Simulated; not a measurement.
# Cu2Ir4S8, RPBE: a self-consistent calculation at fixed positions

Program: an electronic-structure code (development build), plane waves with its own PAW datasets. The cell is strained, with displaced atoms. It was generated, and needn't be a real material.

## Input

Lengths are in Å, energies in eV and positions fractional. Keys for the starting density, mixing and convergence are left out.

```yaml
crystal:
  lattice:
    - [-0.144255, 4.889843, 5.011622]
    - [4.892113, -0.085881, 4.953248]
    - [4.910128, 4.849484, -0.103896]
  atoms:
    - { symbol: Cu, position: [0.987962, 0.996775, 0.991959] }
    - { symbol: Cu, position: [0.227251, 0.257403, 0.253894] }
    - { symbol: Ir, position: [0.61979, 0.615392, 0.632662] }
    - { symbol: Ir, position: [0.145486, 0.626504, 0.618272] }
    - { symbol: Ir, position: [0.630089, 0.617762, 0.139912] }
    - { symbol: Ir, position: [0.617637, 0.13797, 0.625924] }
    - { symbol: S, position: [0.377851, 0.40453, 0.371689] }
    - { symbol: S, position: [0.400282, 0.865775, 0.8558] }
    - { symbol: S, position: [0.38776, 0.361257, 0.848065] }
    - { symbol: S, position: [0.874061, 0.406062, 0.857081] }
    - { symbol: S, position: [0.83736, 0.38391, 0.370721] }
    - { symbol: S, position: [0.865146, 0.885424, 0.857915] }
    - { symbol: S, position: [0.37776, 0.85078, 0.383258] }
    - { symbol: S, position: [0.864503, 0.874885, 0.417485] }
kpoints:
  mp_grid: { grid: [3, 3, 3], shift: [0.0, 0.0, 0.5] }
magnetization:
  spin_polarized: false
scf:
  occupations: { method: cold, width: 0.0695 }
  lower_state_search: "off"
hamiltonian:
  pseudopotentials: { kind: paw }
  xc: rpbe
basis:
  ecutwfc: 420
```

## Result

- Free energy: -68303.6070 eV per cell, -4878.8291 eV per atom (its zero depends on the PAW datasets)
- Energy extrapolated to zero smearing: -68303.6081 eV per cell
- Valence electrons: 154
- k-points at the start of the run: 14
- Spin: not polarised

Electrons near each atom are the smooth valence density's integral over a sphere (radii in Å: Cu 1.40, Ir 1.40, S 1.32). The spheres may overlap, only waves up to 11 Å⁻¹ are summed, and the values aren't ionic charges.

| Atom | Electrons |
|---|---|
| Cu 1 | 18.79 |
| Cu 2 | 18.67 |
| Ir 3 | 16.10 |
| Ir 4 | 16.22 |
| Ir 5 | 16.25 |
| Ir 6 | 16.33 |
| S 7 | 5.59 |
| S 8 | 5.46 |
| S 9 | 5.68 |
| S 10 | 5.47 |
| S 11 | 5.76 |
| S 12 | 5.62 |
| S 13 | 5.60 |
| S 14 | 5.47 |

Long-wave Fourier components of the smooth valence density, as its integral over the cell times exp(-iG·r), in electrons:

| h k l | d, Å | Re | Im |
|---|---|---|---|
| 1 0 0 | 5.835 | -4.71 | 4.98 |
| 0 0 1 | 5.770 | -6.93 | 5.77 |
| 0 1 0 | 5.746 | -7.21 | 3.36 |
| 1 1 1 | 5.613 | -10.2 | -1.06 |
| 1 1 0 | 5.032 | 4.57 | 0.02 |
| 0 1 1 | 4.970 | 2.40 | 2.57 |
| 1 0 1 | 4.911 | 2.76 | 0.17 |
| 1 0 -1 | 3.595 | 31.6 | 5.24 |
| 1 -1 0 | 3.539 | 31.1 | 2.77 |
| 0 1 -1 | 3.532 | 31.3 | -2.88 |
| 2 1 1 | 3.498 | 30.8 | 6.20 |
| 1 2 1 | 3.480 | 30.9 | 3.68 |
| 1 1 2 | 3.449 | 31.1 | 6.25 |
| 1 1 -1 | 3.053 | 28.2 | -28.8 |

This state isn't known to be the ground state.
